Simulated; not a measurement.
# Ba2Pt2F8, r2SCAN: a self-consistent calculation at fixed positions

Program: an electronic-structure code (development build), plane waves with its own PAW datasets. The cell is a known structure type with other elements put in, then strained and with its atoms displaced. It was generated, and needn't be a real material.

## Input

Lengths are in Å, energies in eV and positions fractional. Keys for the starting density, mixing and convergence are left out.

```yaml
crystal:
  lattice:
    - [4.471551, 0.014432, -0.031794]
    - [2.210696, -7.336911, 0.034]
    - [0.04422, 0.039936, -6.099336]
  atoms:
    - { symbol: Ba, position: [0.148228, 0.664823, 0.051321] }
    - { symbol: Ba, position: [0.915247, 0.298523, 0.516466] }
    - { symbol: Pt, position: [0.607934, 0.778954, 0.489475] }
    - { symbol: Pt, position: [0.369462, 0.207899, 0.992064] }
    - { symbol: F, position: [0.388009, 0.369861, 0.782383] }
    - { symbol: F, position: [0.659601, 0.584581, 0.249468] }
    - { symbol: F, position: [0.338719, 0.29073, 0.324026] }
    - { symbol: F, position: [0.623613, 0.640885, 0.78644] }
    - { symbol: F, position: [0.540874, 0.955837, 0.151814] }
    - { symbol: F, position: [0.438441, 0.063332, 0.750378] }
    - { symbol: F, position: [0.920078, 0.180581, 0.973624] }
    - { symbol: F, position: [0.020349, 0.868977, 0.489282] }
kpoints:
  mp_grid: { grid: [4, 3, 3], shift: [0.5, 0.0, 0.5] }
magnetization:
  spin_polarized: false
scf:
  occupations: { method: fermi_dirac, width: 0.0131 }
  lower_state_search: "off"
hamiltonian:
  pseudopotentials: { kind: paw }
  xc: r2scan
basis:
  ecutwfc: 500
```

## Result

- Free energy: -43483.2122 eV per cell, -3623.6010 eV per atom (its zero depends on the PAW datasets)
- Energy extrapolated to zero smearing: -43483.2082 eV per cell
- Valence electrons: 112
- k-points at the start of the run: 18
- Spin: not polarised

Electrons near each atom are the smooth valence density's integral over a sphere (radii in Å: Ba 1.40, Pt 1.40, F 0.96). The spheres may overlap, only waves up to 11 Å⁻¹ are summed, and the values aren't ionic charges.

| Atom | Electrons |
|---|---|
| Ba 1 | 7.31 |
| Ba 2 | 7.39 |
| Pt 3 | 16.80 |
| Pt 4 | 17.64 |
| F 5 | 6.87 |
| F 6 | 6.78 |
| F 7 | 6.79 |
| F 8 | 6.73 |
| F 9 | 6.68 |
| F 10 | 6.81 |
| F 11 | 6.69 |
| F 12 | 6.67 |

Long-wave Fourier components of the smooth valence density, as its integral over the cell times exp(-iG·r), in electrons:

| h k l | d, Å | Re | Im |
|---|---|---|---|
| 0 1 0 | 7.343 | 4.56 | -5.04 |
| 0 0 1 | 6.098 | 3.20 | 0.45 |
| 0 1 -1 | 4.723 | -5.77 | -24.3 |
| 0 1 1 | 4.661 | 7.19 | -23.1 |
| 1 0 0 | 4.285 | -28.0 | -1.04 |
| 1 1 0 | 4.270 | -26.0 | -4.46 |
| 0 2 0 | 3.672 | -27.6 | -5.10 |
| 1 0 1 | 3.535 | -1.85 | -18.4 |
| 1 1 1 | 3.514 | -2.77 | 14.7 |
| 1 1 -1 | 3.482 | -1.82 | 9.99 |
| 1 0 -1 | 3.478 | -7.26 | -12.0 |
| 1 -1 0 | 3.312 | 20.8 | -1.66 |
| 1 2 0 | 3.291 | 5.54 | 8.56 |
| 0 2 -1 | 3.164 | -0.47 | -24.6 |

This state isn't known to be the ground state.
